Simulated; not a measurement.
# ReO6YSr2N, PBE: a self-consistent calculation at fixed positions

Program: an electronic-structure code (development build), plane waves with its own PAW datasets. The cell is a crystal's, with a point defect. It was generated, and needn't be a real material.

## Input

Lengths are in Å, energies in eV and positions fractional. Keys for the starting density, mixing and convergence are left out.

```yaml
crystal:
  lattice:
    - [-0.05931, 4.120219, 4.086843]
    - [4.105193, -0.060577, 4.08811]
    - [4.124128, 4.140422, -0.079513]
  atoms:
    - { symbol: Re, position: [0.000926, 0.988642, 0.990951] }
    - { symbol: O, position: [0.735843, 0.235904, 0.268872] }
    - { symbol: O, position: [0.268799, 0.732269, 0.250342] }
    - { symbol: O, position: [0.244497, 0.749756, 0.759995] }
    - { symbol: O, position: [0.753237, 0.259273, 0.750537] }
    - { symbol: O, position: [0.240316, 0.227948, 0.754921] }
    - { symbol: O, position: [0.752213, 0.751259, 0.249315] }
    - { symbol: "Y", position: [0.520546, 0.47318, 0.50087] }
    - { symbol: Sr, position: [0.252375, 0.230653, 0.240661] }
    - { symbol: Sr, position: [0.736577, 0.754545, 0.749265] }
    - { symbol: "N", position: [0.314322, 0.912468, 0.082227] }
kpoints:
  mp_grid: { grid: [4, 4, 4], shift: [0.0, 0.5, 0.0] }
magnetization:
  spin_polarized: false
scf:
  occupations: { method: fermi_dirac }
  lower_state_search: "off"
hamiltonian:
  pseudopotentials: { kind: paw }
  xc: pbe
basis:
  ecutwfc: 420
```

## Result

- Free energy: -25596.1792 eV per cell, -2326.9254 eV per atom (its zero depends on the PAW datasets)
- Energy extrapolated to zero smearing: -25596.1208 eV per cell
- Valence electrons: 87
- k-points at the start of the run: 32
- Spin: not polarised

Electrons near each atom are the smooth valence density's integral over a sphere (radii in Å: Re 1.40, O 0.95, Y 1.40, Sr 1.40, N 1.02). The spheres may overlap, only waves up to 11 Å⁻¹ are summed, and the values aren't ionic charges.

| Atom | Electrons |
|---|---|
| Re 1 | 14.28 |
| O 2 | 5.73 |
| O 3 | 6.60 |
| O 4 | 5.71 |
| O 5 | 5.73 |
| O 6 | 5.75 |
| O 7 | 5.73 |
| Y 8 | 9.85 |
| Sr 9 | 8.10 |
| Sr 10 | 8.06 |
| N 11 | 6.56 |

Long-wave Fourier components of the smooth valence density, as its integral over the cell times exp(-iG·r), in electrons:

| h k l | d, Å | Re | Im |
|---|---|---|---|
| 0 0 1 | 4.831 | 7.44 | -1.13 |
| 0 1 0 | 4.801 | 8.62 | 1.47 |
| 1 0 0 | 4.799 | 0.74 | -2.77 |
| 1 1 1 | 4.708 | 2.98 | -2.70 |
| 1 0 1 | 4.160 | 12.7 | -3.23 |
| 0 1 1 | 4.144 | 19.3 | 2.91 |
| 1 1 0 | 4.126 | 15.8 | -4.28 |
| 0 1 -1 | 2.959 | 15.3 | 4.27 |
| 1 0 -1 | 2.952 | 13.4 | -6.67 |
| 1 -1 0 | 2.950 | 10.6 | -3.92 |
| 1 1 2 | 2.921 | 10.4 | 2.39 |
| 2 1 1 | 2.901 | 10.9 | 4.79 |
| 1 2 1 | 2.896 | 13.0 | -1.21 |
| 1 -1 1 | 2.522 | 0.70 | 0.33 |

This state isn't known to be the ground state.
